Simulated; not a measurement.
# I2O4Sr2Bi2, r2SCAN: a self-consistent calculation at fixed positions

Program: an electronic-structure code (development build), plane waves with its own PAW datasets. The cell is strained, with displaced atoms. It was generated, and needn't be a real material.

## Input

Lengths are in Å, energies in eV and positions fractional. Keys for the starting density, mixing and convergence are left out.

```yaml
crystal:
  lattice:
    - [5.97922, -0.114908, 0.089686]
    - [3.122029, -6.772764, 0.139916]
    - [-0.087609, 0.08059, -5.789603]
  atoms:
    - { symbol: I, position: [0.744915, 0.512183, 0.727324] }
    - { symbol: I, position: [0.273939, 0.466385, 0.222328] }
    - { symbol: O, position: [0.243262, 0.985556, 0.992558] }
    - { symbol: O, position: [0.770244, 0.996807, 0.539891] }
    - { symbol: O, position: [0.712067, 0.00574, 0.006246] }
    - { symbol: O, position: [0.226083, 0.018209, 0.492207] }
    - { symbol: Sr, position: [0.38548, 0.20031, 0.736873] }
    - { symbol: Sr, position: [0.58601, 0.809545, 0.253207] }
    - { symbol: Bi, position: [0.035177, 0.906914, 0.78476] }
    - { symbol: Bi, position: [0.928462, 0.126611, 0.259122] }
kpoints:
  mp_grid: { grid: [4, 3, 3], shift: [0.0, 0.0, 0.5] }
magnetization:
  spin_polarized: false
scf:
  occupations: { method: gaussian, width: 0.0197 }
  lower_state_search: "off"
hamiltonian:
  pseudopotentials: { kind: paw }
  xc: r2scan
basis:
  ecutwfc: 500
```

## Result

- Free energy: -49270.0313 eV per cell, -4927.0031 eV per atom (its zero depends on the PAW datasets)
- Energy extrapolated to zero smearing: -49270.0313 eV per cell
- Valence electrons: 108
- k-points at the start of the run: 19
- Spin: not polarised

Electrons near each atom are the smooth valence density's integral over a sphere (radii in Å: I 1.40, O 0.95, Sr 1.40, Bi 1.40). The spheres may overlap, only waves up to 11 Å⁻¹ are summed, and the values aren't ionic charges.

| Atom | Electrons |
|---|---|
| I 1 | 15.15 |
| I 2 | 15.16 |
| O 3 | 5.78 |
| O 4 | 5.76 |
| O 5 | 5.69 |
| O 6 | 5.73 |
| Sr 7 | 8.10 |
| Sr 8 | 8.05 |
| Bi 9 | 13.16 |
| Bi 10 | 12.76 |

Long-wave Fourier components of the smooth valence density, as its integral over the cell times exp(-iG·r), in electrons:

| h k l | d, Å | Re | Im |
|---|---|---|---|
| 0 1 0 | 6.710 | 18.1 | -4.45 |
| 0 0 1 | 5.786 | 1.75 | 1.03 |
| 1 1 0 | 5.537 | 8.72 | -0.55 |
| 1 0 0 | 5.381 | 7.91 | 1.41 |
| 0 1 -1 | 4.442 | 5.97 | 0.64 |
| 0 1 1 | 4.324 | -3.81 | 3.87 |
| 1 1 -1 | 4.079 | -8.94 | 5.18 |
| 1 0 -1 | 3.971 | 11.2 | -7.19 |
| 1 1 1 | 3.926 | 10.5 | 4.59 |
| 1 0 1 | 3.910 | -12.4 | -1.45 |
| 1 2 0 | 3.648 | 16.9 | -0.34 |
| 1 -1 0 | 3.517 | 17.7 | 1.58 |
| 0 2 0 | 3.355 | 35.2 | 2.34 |
| 1 2 -1 | 3.143 | 46.3 | -1.11 |

This state isn't known to be the ground state.
